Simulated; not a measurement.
# Ni3Ga, a composed functional: a self-consistent calculation at fixed positions

Program: an electronic-structure code (development build), plane waves with its own PAW datasets. The cell is a known structure type with other elements put in, then strained and with its atoms displaced. It was generated, and needn't be a real material.

## Input

Lengths are in Å, energies in eV and positions fractional. Keys for the starting density, mixing and convergence are left out.

```yaml
crystal:
  lattice:
    - [0.03635, 2.791379, 2.781974]
    - [2.889408, 0.001939, 2.816386]
    - [2.932265, 2.868647, -0.040918]
  atoms:
    - { symbol: Ni, position: [0.46587, 0.465413, 0.537105] }
    - { symbol: Ga, position: [0.898284, 0.96671, 0.998168] }
    - { symbol: Ni, position: [0.212649, 0.261453, 0.285398] }
    - { symbol: Ni, position: [0.73311, 0.805861, 0.73876] }
kpoints:
  mp_grid: { grid: [3, 3, 3], shift: [0, 0, 0] }
magnetization:
  spin_polarized: false
scf:
  occupations: { method: fermi_dirac }
hamiltonian:
  pseudopotentials: { kind: paw }
  xc: { exchange: pbesol, correlation: pbesol, exx: { coeff: 0.29 } }
basis:
  ecutwfc: 420
```

## Result

The hybrid ran on the mesh above. Its free energy and density were then corrected to a 6×6×5 mesh, by adding the change that a PBEsol run showed between the two meshes.

- Free energy: -21199.1169 eV per cell, -5299.7792 eV per atom (its zero depends on the PAW datasets)
- Valence electrons: 67
- k-points at the start of the run: 14
- Spin: not polarised

Electrons near each atom are the smooth valence density's integral over a sphere (radii in Å: Ni 1.38, Ga 1.40). The spheres may overlap, only waves up to 11 Å⁻¹ are summed, and the values aren't ionic charges.

| Atom | Electrons |
|---|---|
| Ni 1 | 18.00 |
| Ga 2 | 12.85 |
| Ni 3 | 17.96 |
| Ni 4 | 18.27 |

Long-wave Fourier components of the smooth valence density, as its integral over the cell times exp(-iG·r), in electrons:

| h k l | d, Å | Re | Im |
|---|---|---|---|
| 0 0 1 | 3.349 | -8.57 | 3.76 |
| 1 1 1 | 3.284 | -9.46 | 4.62 |
| 0 1 0 | 3.284 | -0.71 | -1.93 |
| 1 0 0 | 3.229 | -4.48 | 2.94 |
| 0 1 1 | 2.892 | -3.69 | 9.43 |
| 1 0 1 | 2.828 | -6.14 | 2.61 |
| 1 1 0 | 2.819 | -8.15 | 13.3 |
| 1 1 2 | 2.050 | 36.2 | 0.89 |
| 0 1 -1 | 2.023 | 36.6 | 3.24 |
| 1 0 -1 | 2.020 | 35.3 | 13.8 |
| 1 2 1 | 2.017 | 32.7 | 3.66 |
| 1 -1 0 | 1.994 | 36.2 | 10.7 |
| 2 1 1 | 1.970 | 30.6 | 12.1 |
| 0 1 2 | 1.755 | -0.36 | 2.74 |

This state isn't known to be the ground state.
